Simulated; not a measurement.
# Li, PBE: a self-consistent calculation at fixed positions

Program: an electronic-structure code (development build), plane waves with its own PAW datasets. The system is an isolated atom, molecule or cluster in a periodic box.

## Input

Lengths are in Å, energies in eV and positions fractional. Keys for the starting density, mixing and convergence are left out.

```yaml
crystal:
  lattice:
    - [6.499477, 0.0, 0.0]
    - [0.0, 8.618298, 0.0]
    - [0.0, 0.0, 6.769728]
  atoms:
    - { symbol: Li, position: [0.265905, 0.528474, 0.044229] }
kpoints:
  mp_grid: { grid: [1, 1, 1], shift: [0.0, 0.0, 0.0] }
magnetization:
  spin_polarized: false
scf:
  occupations: { method: fermi_dirac }
  lower_state_search: "off"
hamiltonian:
  pseudopotentials: { kind: paw }
  xc: pbe
basis:
  ecutwfc: 420
```

## Result

- Free energy: -203.2640 eV per cell, -203.2640 eV per atom (its zero depends on the PAW datasets)
- Energy extrapolated to zero smearing: -203.1947 eV per cell
- Valence electrons: 3
- k-points at the start of the run: 1
- Spin: not polarised

Electrons near each atom are the smooth valence density's integral over a sphere (radii in Å: Li 1.40). The spheres may overlap, only waves up to 11 Å⁻¹ are summed, and the values aren't ionic charges.

| Atom | Electrons |
|---|---|
| Li 1 | 2.16 |

Long-wave Fourier components of the smooth valence density, as its integral over the cell times exp(-iG·r), in electrons:

| h k l | d, Å | Re | Im |
|---|---|---|---|
| 0 1 0 | 8.618 | -2.54 | 0.46 |
| 0 0 1 | 6.770 | 2.25 | -0.64 |
| 1 0 0 | 6.500 | -0.23 | -2.28 |
| 0 1 1 | 5.324 | -1.95 | 0.96 |
| 0 1 -1 | 5.324 | -2.16 | -0.21 |
| 1 1 0 | 5.189 | 0.59 | 2.06 |
| 1 -1 0 | 5.189 | -0.17 | 2.14 |
| 1 0 1 | 4.689 | -0.76 | -1.91 |
| 1 0 -1 | 4.689 | 0.36 | -2.02 |
| 0 2 0 | 4.309 | 1.93 | -0.72 |
| 1 1 1 | 4.119 | 1.04 | 1.67 |
| 1 1 -1 | 4.119 | 0.00 | 1.97 |
| 1 -1 1 | 4.119 | 0.39 | 1.93 |
| 1 -1 -1 | 4.119 | -0.69 | 1.85 |

This state isn't known to be the ground state.
